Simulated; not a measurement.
# Ba2Cl6MnW, PBE: a self-consistent calculation at fixed positions

Program: an electronic-structure code (development build), plane waves with its own PAW datasets. The cell is a known structure type with other elements put in, at an estimated volume. It was generated, and needn't be a real material.

## Input

Lengths are in Å, energies in eV and positions fractional. Keys for the starting density, mixing and convergence are left out.

```yaml
crystal:
  lattice:
    - [0.0, 5.020314, 5.020314]
    - [5.020314, 0.0, 5.020314]
    - [5.020314, 5.020314, 0.0]
  atoms:
    - { symbol: Ba, position: [0.25, 0.25, 0.25] }
    - { symbol: Ba, position: [0.75, 0.75, 0.75] }
    - { symbol: Cl, position: [0.75, 0.25, 0.25] }
    - { symbol: Cl, position: [0.25, 0.75, 0.25] }
    - { symbol: Cl, position: [0.25, 0.75, 0.75] }
    - { symbol: Cl, position: [0.75, 0.25, 0.75] }
    - { symbol: Cl, position: [0.25, 0.25, 0.75] }
    - { symbol: Cl, position: [0.75, 0.75, 0.25] }
    - { symbol: Mn, position: [0.0, 0.0, 0.0] }
    - { symbol: W, position: [0.5, 0.5, 0.5] }
kpoints:
  mp_grid: { grid: [3, 3, 3], shift: [0.0, 0.0, 0.0] }
magnetization:
  spin_polarized: false
scf:
  occupations: { method: fermi_dirac }
  lower_state_search: "off"
hamiltonian:
  pseudopotentials: { kind: paw }
  xc: pbe
basis:
  ecutwfc: 420
```

## Result

- Free energy: -32667.8139 eV per cell, -3266.7814 eV per atom (its zero depends on the PAW datasets)
- Energy extrapolated to zero smearing: -32667.5357 eV per cell
- Valence electrons: 91
- k-points at the start of the run: 4
- Spin: not polarised

Electrons near each atom are the smooth valence density's integral over a sphere (radii in Å: Ba 1.40, Cl 1.28, Mn 1.40, W 1.40). The spheres may overlap, only waves up to 11 Å⁻¹ are summed, and the values aren't ionic charges.

| Atom | Electrons |
|---|---|
| Ba 1 | 7.27 |
| Ba 2 | 7.27 |
| Cl 3 | 6.28 |
| Cl 4 | 6.28 |
| Cl 5 | 6.28 |
| Cl 6 | 6.28 |
| Cl 7 | 6.28 |
| Cl 8 | 6.28 |
| Mn 9 | 14.28 |
| W 10 | 12.41 |

Long-wave Fourier components of the smooth valence density, as its integral over the cell times exp(-iG·r), in electrons:

| h k l | d, Å | Re | Im |
|---|---|---|---|
| 0 0 1 | 5.797 | 1.83 | 0.00 |
| 0 1 0 | 5.797 | 1.83 | 0.00 |
| 1 0 0 | 5.797 | 1.83 | 0.00 |
| 1 1 1 | 5.797 | 1.83 | 0.00 |
| 0 1 1 | 5.020 | 22.3 | 0.00 |
| 1 0 1 | 5.020 | 22.3 | 0.00 |
| 1 1 0 | 5.020 | 22.3 | 0.00 |
| 0 1 -1 | 3.550 | 20.3 | 0.00 |
| 1 0 -1 | 3.550 | 20.3 | 0.00 |
| 1 1 2 | 3.550 | 20.3 | 0.00 |
| 1 -1 0 | 3.550 | 20.3 | 0.00 |
| 1 2 1 | 3.550 | 20.3 | 0.00 |
| 2 1 1 | 3.550 | 20.3 | 0.00 |
| 0 1 2 | 3.027 | 3.05 | 0.00 |

This state isn't known to be the ground state.
